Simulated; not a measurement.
# LuPd, PBE: a self-consistent calculation at fixed positions

Program: an electronic-structure code (development build), plane waves with its own PAW datasets. The cell is a slab in vacuum. It was generated, and needn't be a real material.

## Input

Lengths are in Å, energies in eV and positions fractional. Keys for the starting density, mixing and convergence are left out.

```yaml
crystal:
  lattice:
    - [4.821586, 0.0, 0.0]
    - [0.020801, -3.387689, 0.0]
    - [0.0, 0.0, 14.207502]
  atoms:
    - { symbol: Lu, position: [0.762888, 0.008444, 0.081999] }
    - { symbol: Pd, position: [0.24583, 0.530244, 0.089626] }
kpoints:
  mp_grid: { grid: [4, 5, 1], shift: [0.5, 0.5, 0.0] }
magnetization:
  spin_polarized: false
scf:
  occupations: { method: fermi_dirac }
  lower_state_search: "off"
hamiltonian:
  pseudopotentials: { kind: paw }
  xc: pbe
basis:
  ecutwfc: 420
```

## Result

- Free energy: -21704.3505 eV per cell, -10852.1752 eV per atom (its zero depends on the PAW datasets)
- Energy extrapolated to zero smearing: -21704.3170 eV per cell
- Valence electrons: 43
- k-points at the start of the run: 10
- Spin: not polarised

Electrons near each atom are the smooth valence density's integral over a sphere (radii in Å: Lu 1.40, Pd 1.40). The spheres may overlap, only waves up to 11 Å⁻¹ are summed, and the values aren't ionic charges.

| Atom | Electrons |
|---|---|
| Lu 1 | 22.73 |
| Pd 2 | 17.15 |

Long-wave Fourier components of the smooth valence density, as its integral over the cell times exp(-iG·r), in electrons:

| h k l | d, Å | Re | Im |
|---|---|---|---|
| 0 0 1 | 14.207 | 36.2 | -21.5 |
| 0 0 2 | 7.104 | 18.9 | -34.6 |
| 1 0 0 | 4.822 | 2.10 | 5.51 |
| 0 0 3 | 4.736 | -1.24 | -35.9 |
| 1 0 1 | 4.566 | 3.92 | 4.14 |
| 1 0 -1 | 4.566 | -0.34 | 6.21 |
| 1 0 2 | 3.989 | 5.16 | 2.32 |
| 1 0 -2 | 3.989 | -3.20 | 5.74 |
| 0 0 4 | 3.552 | -17.2 | -26.9 |
| 0 1 0 | 3.388 | 5.52 | 1.46 |
| 1 0 3 | 3.379 | 5.72 | 0.11 |
| 1 0 -3 | 3.379 | -5.73 | 3.77 |
| 0 1 1 | 3.295 | 5.92 | -1.06 |
| 0 1 -1 | 3.295 | 4.32 | 3.42 |

This state isn't known to be the ground state.
